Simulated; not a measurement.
# O2, a composed functional: a self-consistent calculation at fixed positions

Program: an electronic-structure code (development build), plane waves with its own PAW datasets. The system is an isolated atom, molecule or cluster in a periodic box.

## Input

Lengths are in Å, energies in eV and positions fractional. Keys for the starting density, mixing and convergence are left out.

```yaml
crystal:
  lattice:
    - [9.952021, 0.0, 0.0]
    - [0.0, 10.89145, 0.0]
    - [0.0, 0.0, 10.953909]
  atoms:
    - { symbol: O, position: [0.304796, 0.888491, 0.369045] }
    - { symbol: O, position: [0.381746, 0.841621, 0.453104] }
kpoints:
  mp_grid: { grid: [1, 1, 1], shift: [0.0, 0.0, 0.0] }
magnetization:
  spin_polarized: false
scf:
  occupations: { method: fermi_dirac }
  lower_state_search: "off"
hamiltonian:
  pseudopotentials: { kind: paw }
  xc: { exchange: r2scan, correlation: pbesol }
basis:
  ecutwfc: 500
```

## Result

- Free energy: -1132.5403 eV per cell, -566.2701 eV per atom (its zero depends on the PAW datasets)
- Energy extrapolated to zero smearing: -1132.4016 eV per cell
- Valence electrons: 12
- k-points at the start of the run: 1
- Spin: not polarised

Electrons near each atom are the smooth valence density's integral over a sphere (radii in Å: O 0.95). The spheres may overlap, only waves up to 11 Å⁻¹ are summed, and the values aren't ionic charges.

| Atom | Electrons |
|---|---|
| O 1 | 5.65 |
| O 2 | 5.65 |

Long-wave Fourier components of the smooth valence density, as its integral over the cell times exp(-iG·r), in electrons:

| h k l | d, Å | Re | Im |
|---|---|---|---|
| 0 0 1 | 10.954 | -9.54 | -5.97 |
| 0 1 0 | 10.892 | 7.63 | 8.65 |
| 1 0 0 | 9.952 | -6.23 | -9.37 |
| 0 1 1 | 7.723 | -1.84 | -11.1 |
| 0 1 -1 | 7.723 | -9.95 | -2.96 |
| 1 0 1 | 7.366 | 0.27 | 9.84 |
| 1 0 -1 | 7.366 | 10.3 | 4.66 |
| 1 1 0 | 7.347 | 2.90 | -10.8 |
| 1 -1 0 | 7.347 | -10.3 | -1.42 |
| 1 1 1 | 6.102 | -7.51 | 7.00 |
| 1 1 -1 | 6.102 | 3.16 | 10.3 |
| 1 -1 1 | 6.102 | 6.67 | 5.57 |
| 1 -1 -1 | 6.102 | 9.93 | -4.45 |
| 0 0 2 | 5.477 | 4.06 | 8.33 |

This state isn't known to be the ground state.
